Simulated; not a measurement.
# ThGe, PBE0: a self-consistent calculation at fixed positions

Program: an electronic-structure code (development build), plane waves with its own PAW datasets. The cell is strained, with displaced atoms. It was generated, and needn't be a real material.

## Input

Lengths are in Å, energies in eV and positions fractional. Keys for the starting density, mixing and convergence are left out.

```yaml
crystal:
  lattice:
    - [0.000331, 2.975102, 2.977799]
    - [2.973976, -0.001926, 2.980055]
    - [2.97177, 2.975152, 0.00028]
  atoms:
    - { symbol: Th, position: [0.912121, 0.080271, 0.000384] }
    - { symbol: Ge, position: [0.459767, 0.529481, 0.524511] }
kpoints:
  mp_grid: { grid: [3, 3, 3], shift: [0, 0, 0] }
magnetization:
  spin_polarized: false
scf:
  occupations: { method: methfessel_paxton, width: 0.0242 }
hamiltonian:
  pseudopotentials: { kind: paw }
  xc: pbe0
basis:
  ecutwfc: 420
```

## Result

The hybrid ran on the mesh above. Its free energy and density were then corrected to a 5×5×5 mesh, by adding the change that a PBE run showed between the two meshes.

- Free energy: -17529.8667 eV per cell, -8764.9333 eV per atom (its zero depends on the PAW datasets)
- Valence electrons: 26
- k-points at the start of the run: 14
- Spin: not polarised

Electrons near each atom are the smooth valence density's integral over a sphere (radii in Å: Th 1.40, Ge 1.40). The spheres may overlap, only waves up to 11 Å⁻¹ are summed, and the values aren't ionic charges.

| Atom | Electrons |
|---|---|
| Th 1 | 8.49 |
| Ge 2 | 13.37 |

Long-wave Fourier components of the smooth valence density, as its integral over the cell times exp(-iG·r), in electrons:

| h k l | d, Å | Re | Im |
|---|---|---|---|
| 0 1 0 | 3.439 | -6.14 | -0.42 |
| 1 1 1 | 3.436 | -5.66 | 1.14 |
| 0 0 1 | 3.435 | -5.58 | 1.61 |
| 1 0 0 | 3.435 | -6.10 | -0.08 |
| 1 1 0 | 2.979 | 13.3 | 0.83 |
| 1 0 1 | 2.976 | 12.7 | 2.79 |
| 0 1 1 | 2.973 | 12.3 | -4.96 |
| 0 1 -1 | 2.106 | 8.70 | -0.88 |
| 1 2 1 | 2.105 | 8.47 | -2.62 |
| 2 1 1 | 2.105 | 8.52 | 1.99 |
| 1 -1 0 | 2.104 | 7.46 | 4.35 |
| 1 0 -1 | 2.103 | 8.05 | 3.68 |
| 1 1 2 | 2.103 | 8.61 | -1.73 |
| 1 2 0 | 1.797 | -6.11 | 0.54 |

This state isn't known to be the ground state.
